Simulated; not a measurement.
# F6PdCs2, HSE06: a self-consistent calculation at fixed positions

Program: an electronic-structure code (development build), plane waves with its own PAW datasets. The cell is strained, with displaced atoms. It was generated, and needn't be a real material.

## Input

Lengths are in Å, energies in eV and positions fractional. Keys for the starting density, mixing and convergence are left out.

```yaml
crystal:
  lattice:
    - [0.019257, 4.657682, 4.641009]
    - [4.61022, 0.102045, 4.558221]
    - [4.672361, 4.637035, 0.039904]
  atoms:
    - { symbol: F, position: [0.775875, 0.21761, 0.188031] }
    - { symbol: F, position: [0.230335, 0.771078, 0.232618] }
    - { symbol: F, position: [0.202058, 0.781331, 0.799601] }
    - { symbol: F, position: [0.811696, 0.208498, 0.772276] }
    - { symbol: F, position: [0.196974, 0.220157, 0.786314] }
    - { symbol: F, position: [0.797947, 0.779861, 0.21521] }
    - { symbol: Pd, position: [0.985881, 0.997156, 0.001266] }
    - { symbol: Cs, position: [0.259308, 0.226211, 0.233173] }
    - { symbol: Cs, position: [0.758272, 0.763179, 0.747197] }
kpoints:
  mp_grid: { grid: [2, 2, 2], shift: [0, 0, 0] }
magnetization:
  spin_polarized: false
scf:
  occupations: { method: cold, width: 0.156 }
hamiltonian:
  pseudopotentials: { kind: paw }
  xc: hse06
basis:
  ecutwfc: 420
```

## Result

The hybrid ran on the mesh above. Its free energy and density were then corrected to a 4×4×4 mesh, by adding the change that a PBE run showed between the two meshes.

- Free energy: -23177.4672 eV per cell, -2575.2741 eV per atom (its zero depends on the PAW datasets)
- Valence electrons: 78
- k-points at the start of the run: 8
- Spin: not polarised

Electrons near each atom are the smooth valence density's integral over a sphere (radii in Å: F 0.96, Pd 1.40, Cs 1.40). The spheres may overlap, only waves up to 11 Å⁻¹ are summed, and the values aren't ionic charges.

| Atom | Electrons |
|---|---|
| F 1 | 6.73 |
| F 2 | 6.64 |
| F 3 | 6.71 |
| F 4 | 6.72 |
| F 5 | 6.69 |
| F 6 | 6.74 |
| Pd 7 | 18.00 |
| Cs 8 | 6.69 |
| Cs 9 | 6.69 |

Long-wave Fourier components of the smooth valence density, as its integral over the cell times exp(-iG·r), in electrons:

| h k l | d, Å | Re | Im |
|---|---|---|---|
| 1 1 1 | 5.376 | 23.2 | 1.59 |
| 1 0 0 | 5.347 | 25.3 | 1.03 |
| 0 0 1 | 5.314 | 24.6 | 0.01 |
| 0 1 0 | 5.219 | 23.9 | 0.54 |
| 0 1 1 | 4.631 | 18.3 | -0.77 |
| 1 0 1 | 4.595 | 17.1 | 4.35 |
| 1 1 0 | 4.578 | 17.8 | 1.63 |
| 1 1 2 | 3.291 | 10.6 | 1.60 |
| 2 1 1 | 3.288 | 10.4 | 6.15 |
| 1 0 -1 | 3.272 | 10.8 | -1.49 |
| 1 2 1 | 3.240 | 9.85 | 0.39 |
| 1 -1 0 | 3.233 | 9.59 | 1.74 |
| 0 1 -1 | 3.200 | 8.65 | -1.20 |
| 2 1 2 | 2.804 | 14.2 | 4.34 |

This state isn't known to be the ground state.
